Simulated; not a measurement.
# Tl4Se4, r2SCAN: a self-consistent calculation at fixed positions

Program: an electronic-structure code (development build), plane waves with its own PAW datasets. The cell is a crystal's, with a point defect. It was generated, and needn't be a real material. It carries a charge of +2 e.

## Input

Lengths are in Å, energies in eV and positions fractional. Keys for the starting density, mixing and convergence are left out.

```yaml
crystal:
  lattice:
    - [2.057028, 3.674246, 0.089351]
    - [-2.073554, 3.683787, 0.075342]
    - [0.058559, 0.397482, 17.396681]
  atoms:
    - { symbol: Tl, position: [0.308652, 0.345724, 0.178907] }
    - { symbol: Tl, position: [0.640147, 0.713287, 0.665551] }
    - { symbol: Se, position: [0.318745, 0.346633, 0.351291] }
    - { symbol: Tl, position: [0.68387, 0.62921, 0.834406] }
    - { symbol: Se, position: [0.310089, 0.370581, 0.60597] }
    - { symbol: Tl, position: [0.644962, 0.727362, 0.111171] }
    - { symbol: Se, position: [0.394232, 0.345674, 0.904787] }
    - { symbol: Se, position: [0.65595, 0.628027, 0.414936] }
kpoints:
  mp_grid: { grid: [5, 5, 1], shift: [0.5, 0.0, 0.5] }
magnetization:
  spin_polarized: false
scf:
  occupations: { method: fermi_dirac, width: 0.0607 }
  lower_state_search: "off"
hamiltonian:
  pseudopotentials: { kind: paw }
  xc: r2scan
total_charge: 2
basis:
  ecutwfc: 500
```

## Result

- Free energy: -67756.9433 eV per cell, -8469.6179 eV per atom (its zero depends on the PAW datasets)
- Energy extrapolated to zero smearing: -67756.9156 eV per cell
- Valence electrons: 114
- k-points at the start of the run: 13
- Spin: not polarised

Electrons near each atom are the smooth valence density's integral over a sphere (radii in Å: Tl 1.40, Se 1.40). The spheres may overlap, only waves up to 11 Å⁻¹ are summed, and the values aren't ionic charges.

| Atom | Electrons |
|---|---|
| Tl 1 | 11.36 |
| Tl 2 | 11.27 |
| Se 3 | 14.68 |
| Tl 4 | 11.24 |
| Se 5 | 14.91 |
| Tl 6 | 11.33 |
| Se 7 | 14.91 |
| Se 8 | 14.59 |

Long-wave Fourier components of the smooth valence density, as the integral over the cell of the density times exp(-iG·r), in electrons:

| h k l | d, Å | Re | Im |
|---|---|---|---|
| 0 0 1 | 17.383 | -7.12 | 0.26 |
| 0 0 2 | 8.692 | -4.90 | 6.22 |
| 0 0 3 | 5.794 | 0.81 | 1.74 |
| 0 0 4 | 4.346 | -59.2 | 12.5 |
| 1 1 0 | 3.676 | -33.2 | 8.55 |
| 1 1 1 | 3.630 | 6.96 | 6.65 |
| 0 1 0 | 3.608 | -43.5 | -4.75 |
| 1 0 0 | 3.594 | -41.9 | -7.02 |
| 1 1 -1 | 3.564 | 0.65 | -0.14 |
| 0 1 1 | 3.545 | 2.02 | -1.46 |
| 1 0 1 | 3.539 | -6.77 | 0.64 |
| 0 1 -1 | 3.522 | 12.4 | 0.17 |
| 1 0 -1 | 3.500 | 7.21 | 4.84 |
| 0 0 5 | 3.477 | 9.51 | -0.15 |

This state isn't known to be the ground state.
